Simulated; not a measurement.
# Hf2P4, PBEsol with spin-orbit coupling: a self-consistent calculation at fixed positions

Program: an electronic-structure code (development build), plane waves with its own PAW datasets. The cell is a known structure type with other elements put in, at an estimated volume. It was generated, and needn't be a real material.

## Input

Lengths are in Å, energies in eV and positions fractional. Keys for the starting density, mixing and convergence are left out.

```yaml
crystal:
  lattice:
    - [3.789442, 0.0, 0.0]
    - [1.894721, -7.45096, 0.0]
    - [0.0, 0.0, -3.754084]
  atoms:
    - { symbol: Hf, position: [0.106, 0.788, 0.75] }
    - { symbol: Hf, position: [0.894, 0.212, 0.25] }
    - { symbol: P, position: [0.75, 0.5, 0.75] }
    - { symbol: P, position: [0.25, 0.5, 0.25] }
    - { symbol: P, position: [0.441, 0.118, 0.75] }
    - { symbol: P, position: [0.559, 0.882, 0.25] }
kpoints:
  mp_grid: { grid: [5, 3, 5], shift: [0.5, 0.0, 0.0] }
magnetization:
  noncollinear: true
  spin_orbit: true
scf:
  occupations: { method: cold, width: 0.0318 }
hamiltonian:
  pseudopotentials: { kind: paw_fr }
  xc: pbesol
basis:
  ecutwfc: 420
```

## Result

- Free energy: -34196.1785 eV per cell, -5699.3631 eV per atom (its zero depends on the PAW datasets)
- Energy extrapolated to zero smearing: -34196.1781 eV per cell
- Valence electrons: 72
- k-points at the start of the run: 24
- Spin: spinor wavefunctions, with every site's spin moment under 0.01 μB

Electrons near each atom are the smooth valence density's integral over a sphere (radii in Å: Hf 1.40, P 1.39). The spheres may overlap, only waves up to 11 Å⁻¹ are summed, and the values aren't ionic charges.

| Atom | Electrons |
|---|---|
| Hf 1 | 23.91 |
| Hf 2 | 23.91 |
| P 3 | 4.45 |
| P 4 | 4.45 |
| P 5 | 4.61 |
| P 6 | 4.61 |

Long-wave Fourier components of the smooth valence density, as the integral over the cell of the density times exp(-iG·r), in electrons:

| h k l | d, Å | Re | Im |
|---|---|---|---|
| 0 1 0 | 7.451 | 9.09 | 0.00 |
| 0 2 0 | 3.725 | -29.4 | 0.00 |
| 1 0 0 | 3.673 | 25.9 | 0.00 |
| 1 1 0 | 3.673 | 25.9 | 0.00 |
| 0 1 1 | 3.353 | -33.1 | 0.00 |
| 0 1 -1 | 3.353 | 33.1 | 0.00 |
| 1 2 0 | 3.013 | -16.0 | 0.00 |
| 1 -1 0 | 3.013 | -16.0 | 0.00 |
| 0 2 1 | 2.644 | -11.9 | 0.00 |
| 0 2 -1 | 2.644 | 11.9 | 0.00 |
| 1 0 1 | 2.625 | 17.8 | 0.00 |
| 1 0 -1 | 2.625 | -17.8 | 0.00 |
| 1 1 1 | 2.625 | -17.9 | 0.00 |
| 1 1 -1 | 2.625 | 17.9 | 0.00 |

This state isn't known to be the ground state.
